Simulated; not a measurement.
# Rh6SnRb2, r2SCAN: a self-consistent calculation at fixed positions

Program: an electronic-structure code (development build), plane waves with its own PAW datasets. The cell is a known structure type with other elements put in, at an estimated volume. It was generated, and needn't be a real material.

## Input

Lengths are in Å, energies in eV and positions fractional. Keys for the starting density, mixing and convergence are left out.

```yaml
crystal:
  lattice:
    - [0.0, 4.61104535, 4.61104535]
    - [4.61104535, 0.0, 4.61104535]
    - [4.61104535, 4.61104535, 0.0]
  atoms:
    - { symbol: Rh, position: [0.74535, 0.25465, 0.25465] }
    - { symbol: Rh, position: [0.25465, 0.74535, 0.25465] }
    - { symbol: Rh, position: [0.25465, 0.74535, 0.74535] }
    - { symbol: Rh, position: [0.74535, 0.25465, 0.74535] }
    - { symbol: Rh, position: [0.25465, 0.25465, 0.74535] }
    - { symbol: Rh, position: [0.74535, 0.74535, 0.25465] }
    - { symbol: Sn, position: [0.5, 0.5, 0.5] }
    - { symbol: Rb, position: [0.25, 0.25, 0.25] }
    - { symbol: Rb, position: [0.75, 0.75, 0.75] }
kpoints:
  mp_grid: { grid: [4, 4, 4], shift: [0.0, 0.0, 0.0] }
magnetization:
  spin_polarized: false
scf:
  occupations: { method: fermi_dirac }
  lower_state_search: "off"
hamiltonian:
  pseudopotentials: { kind: paw }
  xc: r2scan
basis:
  ecutwfc: 500
```

## Result

- Free energy: -51073.2101 eV per cell, -5674.8011 eV per atom (its zero depends on the PAW datasets)
- Energy extrapolated to zero smearing: -51072.9700 eV per cell
- Valence electrons: 134
- k-points at the start of the run: 8
- Spin: not polarised

Electrons near each atom are the smooth valence density's integral over a sphere (radii in Å: Rh 1.40, Sn 1.40, Rb 1.40). The spheres may overlap, only waves up to 11 Å⁻¹ are summed, and the values aren't ionic charges.

| Atom | Electrons |
|---|---|
| Rh 1 | 16.17 |
| Rh 2 | 16.17 |
| Rh 3 | 16.17 |
| Rh 4 | 16.17 |
| Rh 5 | 16.17 |
| Rh 6 | 16.17 |
| Sn 7 | 13.93 |
| Rb 8 | 7.56 |
| Rb 9 | 7.56 |

Long-wave Fourier components of the smooth valence density, as its integral over the cell times exp(-iG·r), in electrons:

| h k l | d, Å | Re | Im |
|---|---|---|---|
| 0 0 1 | 5.324 | -14.1 | 0.00 |
| 0 1 0 | 5.324 | -14.1 | 0.00 |
| 1 0 0 | 5.324 | -14.1 | 0.00 |
| 1 1 1 | 5.324 | -14.1 | 0.00 |
| 0 1 1 | 4.611 | 26.1 | 0.00 |
| 1 0 1 | 4.611 | 26.1 | 0.00 |
| 1 1 0 | 4.611 | 26.1 | 0.00 |
| 1 2 1 | 3.260 | -4.85 | 0.00 |
| 2 1 1 | 3.260 | -4.85 | 0.00 |
| 0 1 -1 | 3.260 | -4.85 | 0.00 |
| 1 0 -1 | 3.260 | -4.85 | 0.00 |
| 1 1 2 | 3.260 | -4.85 | 0.00 |
| 1 -1 0 | 3.260 | -4.85 | 0.00 |
| 0 1 2 | 2.781 | -6.91 | 0.00 |

This state isn't known to be the ground state.
